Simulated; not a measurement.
# K2F6Co2, PBE: a self-consistent calculation at fixed positions

Program: an electronic-structure code (development build), plane waves with its own PAW datasets. The cell is strained, with displaced atoms. It was generated, and needn't be a real material.

## Input

Lengths are in Å, energies in eV and positions fractional. Keys for the starting density, mixing and convergence are left out.

```yaml
crystal:
  lattice:
    - [8.254556, 0.110547, -0.05451]
    - [0.055273, 4.104506, 0.00853]
    - [-0.027255, 0.00853, 4.098845]
  atoms:
    - { symbol: K, position: [0.988977, 0.017152, 0.01382] }
    - { symbol: K, position: [0.503794, 0.025904, 0.028657] }
    - { symbol: F, position: [0.006265, 0.539611, 0.491145] }
    - { symbol: F, position: [0.50524, 0.498098, 0.513333] }
    - { symbol: F, position: [0.268231, 0.016271, 0.530002] }
    - { symbol: F, position: [0.739394, 0.028188, 0.510172] }
    - { symbol: F, position: [0.244139, 0.499831, 0.976903] }
    - { symbol: F, position: [0.750245, 0.475337, 0.042676] }
    - { symbol: Co, position: [0.234085, 0.499373, 0.50217] }
    - { symbol: Co, position: [0.736237, 0.51479, 0.528475] }
kpoints:
  mp_grid: { grid: [2, 5, 5], shift: [0.0, 0.0, 0.5] }
magnetization:
  spin_polarized: false
scf:
  occupations: { method: fermi_dirac }
  lower_state_search: "off"
hamiltonian:
  pseudopotentials: { kind: paw }
  xc: pbe
basis:
  ecutwfc: 420
```

## Result

- Free energy: -18181.0535 eV per cell, -1818.1053 eV per atom (its zero depends on the PAW datasets)
- Energy extrapolated to zero smearing: -18180.9270 eV per cell
- Valence electrons: 94
- k-points at the start of the run: 26
- Spin: not polarised

Electrons near each atom are the smooth valence density's integral over a sphere (radii in Å: K 1.40, F 0.96, Co 1.39). The spheres may overlap, only waves up to 11 Å⁻¹ are summed, and the values aren't ionic charges.

| Atom | Electrons |
|---|---|
| K 1 | 7.82 |
| K 2 | 7.83 |
| F 3 | 6.70 |
| F 4 | 6.69 |
| F 5 | 6.68 |
| F 6 | 6.69 |
| F 7 | 6.69 |
| F 8 | 6.69 |
| Co 9 | 16.64 |
| Co 10 | 16.59 |

Long-wave Fourier components of the smooth valence density, as its integral over the cell times exp(-iG·r), in electrons:

| h k l | d, Å | Re | Im |
|---|---|---|---|
| 1 0 0 | 8.252 | -0.81 | 0.76 |
| 2 0 0 | 4.126 | -27.3 | -5.41 |
| 0 1 0 | 4.103 | -27.8 | -1.71 |
| 0 0 1 | 4.098 | -27.9 | 2.00 |
| 1 1 0 | 3.714 | -1.11 | 2.55 |
| 1 0 -1 | 3.690 | 0.14 | 1.10 |
| 1 0 1 | 3.651 | 2.17 | -0.10 |
| 1 -1 0 | 3.635 | -1.48 | -1.26 |
| 2 1 0 | 2.949 | 23.9 | 7.93 |
| 2 0 -1 | 2.927 | 22.6 | 9.09 |
| 0 1 1 | 2.906 | 23.1 | -4.78 |
| 0 1 -1 | 2.893 | 23.8 | -1.15 |
| 2 0 1 | 2.889 | 23.0 | 0.76 |
| 2 -1 0 | 2.871 | 22.8 | 5.44 |

This state isn't known to be the ground state.
